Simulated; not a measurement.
# W5O5Cl20, revPBE: a self-consistent calculation at fixed positions

Program: an electronic-structure code (development build), plane waves with its own PAW datasets. The cell is a slab in vacuum. It was generated, and needn't be a real material.

## Input

Lengths are in Å, energies in eV and positions fractional. Keys for the starting density, mixing and convergence are left out.

```yaml
crystal:
  lattice:
    - [6.254072, 0.0, 0.0]
    - [1.258693, -3.757406, 0.0]
    - [0.0, 0.0, 44.15082252]
  atoms:
    - { symbol: W, position: [0.994869, 0.793204, 0.2354231] }
    - { symbol: W, position: [0.021811, 0.295924, 0.37018043] }
    - { symbol: W, position: [0.065272, 0.790299, 0.49852737] }
    - { symbol: W, position: [0.105626, 0.28544, 0.63631467] }
    - { symbol: W, position: [0.114348, 0.827536, 0.76684537] }
    - { symbol: O, position: [0.019419, 0.280315, 0.2393849] }
    - { symbol: O, position: [0.048449, 0.775888, 0.36847462] }
    - { symbol: O, position: [0.087609, 0.344957, 0.49981141] }
    - { symbol: O, position: [0.058957, 0.876665, 0.63340775] }
    - { symbol: O, position: [0.146851, 0.382013, 0.76311274] }
    - { symbol: Cl, position: [0.842748, 0.956697, 0.27793374] }
    - { symbol: Cl, position: [0.885957, 0.453527, 0.41244407] }
    - { symbol: Cl, position: [0.886721, 0.003178, 0.5427242] }
    - { symbol: Cl, position: [0.910138, 0.466313, 0.6771953] }
    - { symbol: Cl, position: [0.917658, 0.022918, 0.80747811] }
    - { symbol: Cl, position: [0.688264, 0.99664, 0.21108252] }
    - { symbol: Cl, position: [0.694139, 0.506059, 0.34192352] }
    - { symbol: Cl, position: [0.731418, 0.035996, 0.47508561] }
    - { symbol: Cl, position: [0.753463, 0.538497, 0.60905647] }
    - { symbol: Cl, position: [0.76713, 0.034418, 0.7402167] }
    - { symbol: Cl, position: [0.185128, 0.721085, 0.1925219] }
    - { symbol: Cl, position: [0.220391, 0.233033, 0.32401027] }
    - { symbol: Cl, position: [0.237156, 0.777634, 0.45798559] }
    - { symbol: Cl, position: [0.290499, 0.257913, 0.58875615] }
    - { symbol: Cl, position: [0.305501, 0.815995, 0.72327718] }
    - { symbol: Cl, position: [0.334023, 0.69804, 0.26432203] }
    - { symbol: Cl, position: [0.360472, 0.201079, 0.39302118] }
    - { symbol: Cl, position: [0.415313, 0.713593, 0.52826538] }
    - { symbol: Cl, position: [0.429066, 0.253382, 0.6596949] }
    - { symbol: Cl, position: [0.454534, 0.77225, 0.79287928] }
kpoints:
  mp_grid: { grid: [3, 5, 1], shift: [0.5, 0.5, 0.0] }
magnetization:
  spin_polarized: false
scf:
  occupations: { method: fermi_dirac, width: 0.1149 }
  lower_state_search: "off"
hamiltonian:
  pseudopotentials: { kind: paw }
  xc: revpbe
efield:
  axis: 3
  dipole_correction: true
basis:
  ecutwfc: 420
```

## Result

- Free energy: -76475.1977 eV per cell, -2549.1733 eV per atom (its zero depends on the PAW datasets)
- Energy extrapolated to zero smearing: -76475.1818 eV per cell
- Valence electrons: 240
- k-points at the start of the run: 8
- Spin: not polarised

Electrons near each atom are the smooth valence density's integral over a sphere (radii in Å: W 1.40, O 0.95, Cl 1.28). The spheres may overlap, only waves up to 11 Å⁻¹ are summed, and the values aren't ionic charges.

| Atom | Electrons |
|---|---|
| W 1 | 13.03 |
| W 2 | 12.88 |
| W 3 | 13.25 |
| W 4 | 13.03 |
| W 5 | 13.11 |
| O 6 | 5.68 |
| O 7 | 5.69 |
| O 8 | 5.79 |
| O 9 | 5.76 |
| O 10 | 5.79 |
| Cl 11 | 6.40 |
| Cl 12 | 6.46 |
| Cl 13 | 6.25 |
| Cl 14 | 6.35 |
| Cl 15 | 6.33 |
| Cl 16 | 6.38 |
| Cl 17 | 6.22 |
| Cl 18 | 6.29 |
| Cl 19 | 6.20 |
| Cl 20 | 6.21 |
| Cl 21 | 6.32 |
| Cl 22 | 6.22 |
| Cl 23 | 6.45 |
| Cl 24 | 6.19 |
| Cl 25 | 6.28 |
| Cl 26 | 6.23 |
| Cl 27 | 6.30 |
| Cl 28 | 6.17 |
| Cl 29 | 6.28 |
| Cl 30 | 6.22 |

Long-wave Fourier components of the smooth valence density, as the integral over the cell of the density times exp(-iG·r), in electrons:

| h k l | d, Å | Re | Im |
|---|---|---|---|
| 0 0 1 | 44.151 | -102 | 0.60 |
| 0 0 2 | 22.075 | -52.0 | 1.42 |
| 0 0 3 | 14.717 | 2.32 | -1.42 |
| 0 0 4 | 11.038 | 33.2 | 0.56 |
| 0 0 5 | 8.830 | 26.6 | -2.65 |
| 0 0 6 | 7.359 | -3.02 | 1.63 |
| 0 0 7 | 6.307 | -72.8 | 4.25 |
| 1 0 0 | 5.930 | 70.1 | -29.9 |
| 1 0 1 | 5.877 | -19.6 | 5.14 |
| 1 0 -1 | 5.877 | -40.3 | 22.3 |
| 1 0 2 | 5.727 | -18.4 | 9.27 |
| 1 0 -2 | 5.727 | -11.2 | 1.02 |
| 0 0 8 | 5.519 | 56.5 | -4.94 |
| 1 0 3 | 5.500 | -7.75 | 1.07 |

This state isn't known to be the ground state.
